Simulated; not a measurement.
# NbIn3, r2SCAN: a self-consistent calculation at fixed positions

Program: an electronic-structure code (development build), plane waves with its own PAW datasets. The cell is a known structure type with other elements put in, then strained and with its atoms displaced. It was generated, and needn't be a real material.

## Input

Lengths are in Å, energies in eV and positions fractional. Keys for the starting density, mixing and convergence are left out.

```yaml
crystal:
  lattice:
    - [0.063612, 4.297945, -0.153762]
    - [4.592077, 0.063612, 0.053278]
    - [2.268618, 2.351708, -5.054392]
  atoms:
    - { symbol: Nb, position: [0.47244, 0.504275, 0.006858] }
    - { symbol: In, position: [0.011068, 0.993205, 0.999445] }
    - { symbol: In, position: [0.768704, 0.247737, 0.494732] }
    - { symbol: In, position: [0.254025, 0.747556, 0.488901] }
kpoints:
  mp_grid: { grid: [5, 4, 4], shift: [0.5, 0.0, 0.0] }
magnetization:
  spin_polarized: false
scf:
  occupations: { method: fermi_dirac }
  lower_state_search: "off"
hamiltonian:
  pseudopotentials: { kind: paw }
  xc: r2scan
basis:
  ecutwfc: 500
```

## Result

- Free energy: -21398.4348 eV per cell, -5349.6087 eV per atom (its zero depends on the PAW datasets)
- Energy extrapolated to zero smearing: -21398.4103 eV per cell
- Valence electrons: 52
- k-points at the start of the run: 42
- Spin: not polarised

Electrons near each atom are the smooth valence density's integral over a sphere (radii in Å: Nb 1.40, In 1.40). The spheres may overlap, only waves up to 11 Å⁻¹ are summed, and the values aren't ionic charges.

| Atom | Electrons |
|---|---|
| Nb 1 | 10.99 |
| In 2 | 11.43 |
| In 3 | 11.41 |
| In 4 | 11.39 |

Long-wave Fourier components of the smooth valence density, as its integral over the cell times exp(-iG·r), in electrons:

| h k l | d, Å | Re | Im |
|---|---|---|---|
| 0 0 1 | 4.994 | -0.40 | -1.47 |
| 0 1 0 | 4.210 | 0.46 | 0.66 |
| 0 1 1 | 4.131 | 0.88 | 1.11 |
| 1 0 1 | 4.045 | -0.62 | -1.76 |
| 1 0 0 | 3.844 | 1.58 | -2.19 |
| 1 1 1 | 3.181 | -0.80 | 0.65 |
| 1 -1 0 | 3.088 | -1.00 | 1.88 |
| 0 1 -1 | 2.727 | 0.79 | 0.18 |
| 1 1 2 | 2.727 | 26.6 | 0.85 |
| 1 0 2 | 2.724 | 2.19 | -0.91 |
| 1 -1 1 | 2.709 | 26.3 | -0.29 |
| 0 1 2 | 2.663 | 0.63 | 0.94 |
| 1 1 0 | 2.642 | 25.6 | -0.10 |
| 1 -1 -1 | 2.550 | 24.3 | -1.20 |

This state isn't known to be the ground state.
